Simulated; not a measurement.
# ZrGaNi2, a composed functional: a self-consistent calculation at fixed positions

Program: an electronic-structure code (development build), plane waves with its own PAW datasets. The cell matches entry 1522464 of the Crystallography Open Database, at 0.987 times its volume per atom.

## Input

Lengths are in Å, energies in eV and positions fractional. Keys for the starting density, mixing and convergence are left out.

```yaml
crystal:
  lattice:
    - [0.0, 3.038324, 3.038324]
    - [3.038324, 0.0, 3.038324]
    - [3.038324, 3.038324, 0.0]
  atoms:
    - { symbol: Zr, position: [0.5, 0.5, 0.5], spin: 0.0 }
    - { symbol: Ga, position: [0.0, 0.0, 0.0], spin: 0.0 }
    - { symbol: Ni, position: [0.25, 0.25, 0.25], spin: 2.0 }
    - { symbol: Ni, position: [0.75, 0.75, 0.75], spin: -2.0 }
kpoints:
  mp_grid: { grid: [5, 5, 5], shift: [0, 0, 0] }
magnetization:
  spin_polarized: true
scf:
  occupations: { method: fermi_dirac }
hamiltonian:
  pseudopotentials: { kind: paw }
  xc:
    exchange: pbe
    correlation: pbe
    exx: [{ coeff: 0.158, omega: 0.798 }, { coeff: 0.072 }]
basis:
  ecutwfc: 420
```

## Result

- Free energy: -19647.6494 eV per cell, -4911.9124 eV per atom (its zero depends on the PAW datasets)
- Energy extrapolated to zero smearing: -19647.6144 eV per cell
- Valence electrons: 61
- k-points at the start of the run: 10
- Spin: collinear
- Total spin moment of the cell: about -0.7 μB

Electrons near each atom are the smooth valence density's integral over a sphere (radii in Å: Zr 1.40, Ga 1.40, Ni 1.38). The spheres may overlap, only waves up to 11 Å⁻¹ are summed, and the values aren't ionic charges. The spin moments are the program's own, from other spheres that don't overlap.

| Atom | Electrons | Spin moment, μB |
|---|---|---|
| Zr 1 | 10.26 | -0.06 |
| Ga 2 | 12.32 | -0.03 |
| Ni 3 | 17.88 | -0.30 |
| Ni 4 | 17.88 | -0.30 |

Long-wave Fourier components of the smooth valence density, as its integral over the cell times exp(-iG·r), in electrons:

| h k l | d, Å | Re | Im |
|---|---|---|---|
| 0 0 1 | 3.508 | 2.88 | 0.00 |
| 0 1 0 | 3.508 | 2.88 | 0.00 |
| 1 0 0 | 3.508 | 2.88 | 0.00 |
| 1 1 1 | 3.508 | 2.88 | 0.00 |
| 0 1 1 | 3.038 | -12.4 | 0.00 |
| 1 0 1 | 3.038 | -12.4 | 0.00 |
| 1 1 0 | 3.038 | -12.4 | 0.00 |
| 0 1 -1 | 2.148 | 33.1 | 0.00 |
| 1 0 -1 | 2.148 | 33.1 | 0.00 |
| 1 1 2 | 2.148 | 33.1 | 0.00 |
| 1 2 1 | 2.148 | 33.1 | 0.00 |
| 1 -1 0 | 2.148 | 33.1 | 0.00 |
| 2 1 1 | 2.148 | 33.1 | 0.00 |
| 0 1 2 | 1.832 | 3.86 | 0.00 |

This state isn't known to be the ground state.
